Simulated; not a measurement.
# Sr2MoFeO6, PBE +U: a self-consistent calculation at fixed positions

Program: an electronic-structure code (development build), plane waves with its own PAW datasets. The cell is strained, with displaced atoms. It was generated, and needn't be a real material.

## Input

Lengths are in Å, energies in eV and positions fractional. Keys for the starting density, mixing and convergence are left out.

```yaml
crystal:
  lattice:
    - [0.003132, 5.82048, -0.139316]
    - [5.697413, 0.003132, -0.029523]
    - [2.871218, 3.010647, -4.070337]
  atoms:
    - { symbol: Sr, position: [0.724772, 0.22426, 0.520082] }
    - { symbol: Sr, position: [0.246741, 0.751668, 0.52204] }
    - { symbol: Mo, position: [0.504072, 0.497149, 0.98162], spin: 1.4 }
    - { symbol: Fe, position: [0.991301, 0.987937, 0.005054], spin: 2.8 }
    - { symbol: O, position: [0.244538, 0.254608, 0.517648] }
    - { symbol: O, position: [0.745243, 0.748437, 0.470496] }
    - { symbol: O, position: [0.234198, 0.25556, 0.999241] }
    - { symbol: O, position: [0.245432, 0.735697, 0.025427] }
    - { symbol: O, position: [0.765088, 0.741434, 0.984677] }
    - { symbol: O, position: [0.758504, 0.241669, 0.022796] }
  symmetry: { detect: false, time_reversal: true }
kpoints:
  mp_grid: { grid: [4, 4, 5], shift: [0.0, 0.5, 0.0] }
magnetization:
  spin_polarized: true
scf:
  occupations: { method: gaussian, width: 0.1248 }
hamiltonian:
  pseudopotentials: { kind: paw }
  xc: pbe
  hubbard:
    projectors: all-electron-ortho-atomic
    sites:
      - { species: Fe, l: d, u_eff: 6.72 }
      - { species: Mo, l: d, u_eff: 1.13 }
    double_counting: amf
basis:
  ecutwfc: 420
```

## Result

- Free energy: -19940.1181 eV per cell, -1994.0118 eV per atom (its zero depends on the PAW datasets)
- Energy extrapolated to zero smearing: -19940.1181 eV per cell
- Valence electrons: 86
- k-points at the start of the run: 40
- Spin: collinear
- Total spin moment of the cell: about 0.0 μB

Electrons near each atom are the smooth valence density's integral over a sphere (radii in Å: Sr 1.40, Mo 1.40, Fe 1.40, O 0.95). The spheres may overlap, only waves up to 11 Å⁻¹ are summed, and the values aren't ionic charges. The spin moments are the program's own, from other spheres that don't overlap.

| Atom | Electrons | Spin moment, μB |
|---|---|---|
| Sr 1 | 7.99 | 0.00 |
| Sr 2 | 8.00 | 0.00 |
| Mo 3 | 12.74 | 0.00 |
| Fe 4 | 16.29 | 0.00 |
| O 5 | 5.64 | 0.00 |
| O 6 | 5.69 | 0.00 |
| O 7 | 5.65 | -0.01 |
| O 8 | 5.65 | 0.00 |
| O 9 | 5.65 | -0.01 |
| O 10 | 5.64 | 0.01 |

Long-wave Fourier components of the smooth valence density, as the integral over the cell of the density times exp(-iG·r), in electrons:

| h k l | d, Å | Re | Im |
|---|---|---|---|
| 1 0 1 | 4.809 | 6.70 | -0.50 |
| 0 1 1 | 4.657 | 2.69 | -0.63 |
| 0 1 0 | 4.611 | 3.40 | 0.88 |
| 1 0 0 | 4.591 | 3.74 | 0.89 |
| 1 1 1 | 4.071 | 20.4 | 0.90 |
| 1 -1 0 | 4.068 | 20.4 | 0.37 |
| 0 0 1 | 3.982 | 20.4 | 0.90 |
| 1 1 2 | 2.908 | 18.3 | -2.47 |
| 2 0 1 | 2.908 | 18.3 | 3.71 |
| 1 -1 1 | 2.884 | 18.4 | 0.64 |
| 0 2 1 | 2.849 | 17.7 | 2.19 |
| 1 -1 -1 | 2.809 | 17.5 | -0.87 |
| 1 1 0 | 2.789 | 17.3 | 2.95 |
| 2 1 2 | 2.499 | 4.96 | 0.12 |

This state isn't known to be the ground state.
